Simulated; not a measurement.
# Ni2LiSn, PBEsol: a self-consistent calculation at fixed positions

Program: an electronic-structure code (development build), plane waves with its own PAW datasets. The cell matches entry 7222889 of the Crystallography Open Database, at 1.049 times its volume per atom.

## Input

Lengths are in Å, energies in eV and positions fractional. Keys for the starting density, mixing and convergence are left out.

```yaml
crystal:
  lattice:
    - [0.0, 3.02973503, 3.02973503]
    - [3.02973503, 0.0, 3.02973503]
    - [3.02973503, 3.02973503, 0.0]
  atoms:
    - { symbol: Ni, position: [0.25, 0.25, 0.25], spin: 2, spin_axis: [0.53452, 0.80178, 0.26726] }
    - { symbol: Ni, position: [0.75, 0.75, 0.75], spin: 2, spin_axis: [-0.8165, -0.40825, 0.40825] }
    - { symbol: Li, position: [0.5, 0.5, 0.5] }
    - { symbol: Sn, position: [0.0, 0.0, 0.0] }
kpoints:
  mp_grid: { grid: [5, 5, 5], shift: [0.0, 0.0, 0.0] }
magnetization:
  noncollinear: true
  spin_orbit: false
scf:
  occupations: { method: gaussian, width: 0.0629 }
hamiltonian:
  pseudopotentials: { kind: paw }
  xc: pbesol
basis:
  ecutwfc: 420
```

## Result

- Free energy: -17763.7438 eV per cell, -4440.9360 eV per atom (its zero depends on the PAW datasets)
- Energy extrapolated to zero smearing: -17763.7390 eV per cell
- Valence electrons: 53
- k-points at the start of the run: 10
- Spin: spinor wavefunctions
- Total spin moment of the cell: about (-0.1, 0.1, 0.1) μB

Electrons near each atom are the smooth valence density's integral over a sphere (radii in Å: Ni 1.38, Li 1.40, Sn 1.40). The spheres may overlap, only waves up to 11 Å⁻¹ are summed, and the values aren't ionic charges. The spin moments are the program's own, under a smooth weight round each atom that overlaps its neighbours', so an atom can show some of a neighbour's spin and they needn't add up to the total.

| Atom | Electrons | Spin moment (x, y, z), μB |
|---|---|---|
| Ni 1 | 17.58 | -0.02, 0.03, 0.06 |
| Ni 2 | 17.58 | -0.02, 0.03, 0.06 |
| Li 3 | 3.14 | 0.00, 0.00, 0.00 |
| Sn 4 | 12.57 | 0.00, 0.00, 0.00 |

Long-wave Fourier components of the smooth valence density, as its integral over the cell times exp(-iG·r), in electrons:

| h k l | d, Å | Re | Im |
|---|---|---|---|
| 0 0 1 | 3.498 | 7.13 | 0.00 |
| 0 1 0 | 3.498 | 7.13 | 0.00 |
| 1 0 0 | 3.498 | 7.13 | 0.00 |
| 1 1 1 | 3.498 | 7.13 | 0.00 |
| 0 1 1 | 3.030 | -17.3 | 0.00 |
| 1 0 1 | 3.030 | -17.3 | 0.00 |
| 1 1 0 | 3.030 | -17.3 | 0.00 |
| 0 1 -1 | 2.142 | 29.3 | 0.00 |
| 1 0 -1 | 2.142 | 29.3 | 0.00 |
| 1 1 2 | 2.142 | 29.3 | 0.00 |
| 1 -1 0 | 2.142 | 29.3 | 0.00 |
| 1 2 1 | 2.142 | 29.3 | 0.00 |
| 2 1 1 | 2.142 | 29.3 | 0.00 |
| 0 1 2 | 1.827 | 3.15 | 0.00 |

This state isn't known to be the ground state.
